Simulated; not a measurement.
# ZrB2Sb2Cd2Ag2, PBE: a self-consistent calculation at fixed positions

Program: an electronic-structure code (development build), plane waves with its own PAW datasets. The cell is a stack of two films. It was generated, and needn't be a real material.

## Input

Lengths are in Å, energies in eV and positions fractional. Keys for the starting density, mixing and convergence are left out.

```yaml
crystal:
  lattice:
    - [3.846956, 0.008426, 0.045289]
    - [1.930775, 3.302874, -0.004455]
    - [0.154781, -0.106944, 13.536475]
  atoms:
    - { symbol: Zr, position: [0.705466, 0.604746, 0.048535] }
    - { symbol: B, position: [0.057642, 0.971962, 0.140212] }
    - { symbol: B, position: [0.421556, 0.256285, 0.139211] }
    - { symbol: Sb, position: [0.026101, 0.108957, 0.291185] }
    - { symbol: Sb, position: [0.348178, 0.419959, 0.680461] }
    - { symbol: Cd, position: [0.663473, 0.780869, 0.482979] }
    - { symbol: Cd, position: [0.026832, 0.066989, 0.878653] }
    - { symbol: Ag, position: [0.374385, 0.433424, 0.39402] }
    - { symbol: Ag, position: [0.709542, 0.739394, 0.777456] }
kpoints:
  mp_grid: { grid: [5, 6, 2], shift: [0.0, 0.0, 0.5] }
magnetization:
  spin_polarized: false
scf:
  occupations: { method: fermi_dirac }
  lower_state_search: "off"
hamiltonian:
  pseudopotentials: { kind: paw }
  xc: pbe
basis:
  ecutwfc: 420
```

## Result

- Free energy: -49149.2378 eV per cell, -5461.0264 eV per atom (its zero depends on the PAW datasets)
- Energy extrapolated to zero smearing: -49149.1658 eV per cell
- Valence electrons: 126
- k-points at the start of the run: 30
- Spin: not polarised

Electrons near each atom are the smooth valence density's integral over a sphere (radii in Å: Zr 1.40, B 1.15, Sb 1.40, Cd 1.40, Ag 1.40). The spheres may overlap, only waves up to 11 Å⁻¹ are summed, and the values aren't ionic charges.

| Atom | Electrons |
|---|---|
| Zr 1 | 10.04 |
| B 2 | 2.81 |
| B 3 | 2.53 |
| Sb 4 | 13.38 |
| Sb 5 | 13.21 |
| Cd 6 | 18.92 |
| Cd 7 | 18.94 |
| Ag 8 | 18.57 |
| Ag 9 | 18.53 |

Long-wave Fourier components of the smooth valence density, as its integral over the cell times exp(-iG·r), in electrons:

| h k l | d, Å | Re | Im |
|---|---|---|---|
| 0 0 1 | 13.532 | -11.9 | 9.47 |
| 0 0 2 | 6.766 | -6.09 | 30.4 |
| 0 0 3 | 4.511 | -7.05 | -24.1 |
| 0 0 4 | 3.383 | -0.41 | 0.97 |
| 1 1 0 | 3.329 | -3.60 | -7.21 |
| 1 0 0 | 3.316 | -3.97 | 8.94 |
| 0 1 0 | 3.298 | -2.02 | 8.15 |
| 1 1 1 | 3.242 | 12.4 | -29.4 |
| 1 0 1 | 3.242 | 13.2 | 4.02 |
| 1 1 -1 | 3.224 | 11.6 | -7.64 |
| 0 1 -1 | 3.216 | 25.9 | -6.16 |
| 1 0 -1 | 3.200 | 31.4 | 5.05 |
| 0 1 1 | 3.193 | 1.51 | -3.95 |
| 1 0 2 | 3.011 | -9.37 | 19.5 |

This state isn't known to be the ground state.
